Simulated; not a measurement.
# Rh3B2Ce, PBE +U: a self-consistent calculation at fixed positions

Program: an electronic-structure code (development build), plane waves with its own PAW datasets. The cell matches entry 1510971 of the Crystallography Open Database, at 1.000 times its volume per atom.

## Input

Lengths are in Å, energies in eV and positions fractional. Keys for the starting density, mixing and convergence are left out.

```yaml
crystal:
  lattice:
    - [5.46924418, 0.0, 0.0]
    - [-2.73462209, 4.73650146, 0.0]
    - [0.0, 0.0, 3.09013796]
  atoms:
    - { symbol: Rh, position: [0.5, 0.0, 0.5] }
    - { symbol: Rh, position: [0.5, 0.5, 0.5] }
    - { symbol: Rh, position: [0.0, 0.5, 0.5] }
    - { symbol: B, position: [0.3333, 0.6667, 0.0] }
    - { symbol: B, position: [0.6666, 0.3333, 0.0] }
    - { symbol: Ce, position: [0.0, 0.0, 0.0] }
kpoints:
  mp_grid: { grid: [4, 4, 6], shift: [0.0, 0.0, 0.0] }
magnetization:
  spin_polarized: true
scf:
  occupations: { method: fermi_dirac, width: 0.0127 }
hamiltonian:
  pseudopotentials: { kind: paw }
  xc: pbe
  hubbard:
    projectors: all-electron-ortho-atomic
    sites: [{ species: Ce, l: f, u_eff: 5.39 }]
basis:
  ecutwfc: 420
```

## Result

- Free energy: -26099.1883 eV per cell, -4349.8647 eV per atom (its zero depends on the PAW datasets)
- Energy extrapolated to zero smearing: -26099.1868 eV per cell
- Valence electrons: 69
- k-points at the start of the run: 52 (the crystal's symmetry wasn't imposed)
- Spin: collinear
- Total spin moment of the cell: about 1.2 μB

Electrons near each atom are the smooth valence density's integral over a sphere (radii in Å: Rh 1.40, B 1.15, Ce 1.40). The spheres may overlap, only waves up to 11 Å⁻¹ are summed, and the values aren't ionic charges. The spin moments are the program's own, from other spheres that don't overlap.

| Atom | Electrons | Spin moment, μB |
|---|---|---|
| Rh 1 | 16.64 | 0.01 |
| Rh 2 | 16.64 | 0.01 |
| Rh 3 | 16.64 | 0.01 |
| B 4 | 3.01 | 0.00 |
| B 5 | 3.01 | 0.00 |
| Ce 6 | 9.48 | 1.07 |

Eigenvalues of the Hubbard occupation matrices (spin up; spin down):

- Ce 6 4f: 0.01 0.01 0.01 0.01 0.01 0.01 0.97; 0.01 0.01 0.01 0.01 0.01 0.01 0.01

Long-wave Fourier components of the smooth valence density, as its integral over the cell times exp(-iG·r), in electrons:

| h k l | d, Å | Re | Im |
|---|---|---|---|
| 1 0 0 | 4.737 | -8.21 | 0.00 |
| 1 -1 0 | 4.737 | -8.21 | 0.00 |
| 0 1 0 | 4.737 | -8.21 | 0.00 |
| 0 0 1 | 3.090 | -25.2 | 0.00 |
| 2 -1 0 | 2.735 | -3.84 | 0.00 |
| 1 1 0 | 2.735 | -3.84 | 0.00 |
| 1 -2 0 | 2.735 | -3.84 | 0.00 |
| 1 0 1 | 2.588 | 11.7 | 0.00 |
| 1 0 -1 | 2.588 | 11.7 | 0.00 |
| 1 -1 1 | 2.588 | 11.7 | 0.00 |
| 1 -1 -1 | 2.588 | 11.7 | 0.00 |
| 0 1 1 | 2.588 | 11.7 | 0.00 |
| 0 1 -1 | 2.588 | 11.7 | 0.00 |
| 2 0 0 | 2.368 | 27.1 | 0.00 |

This state isn't known to be the ground state. An open f shell has many self-consistent states, and a run often ends in a higher one.
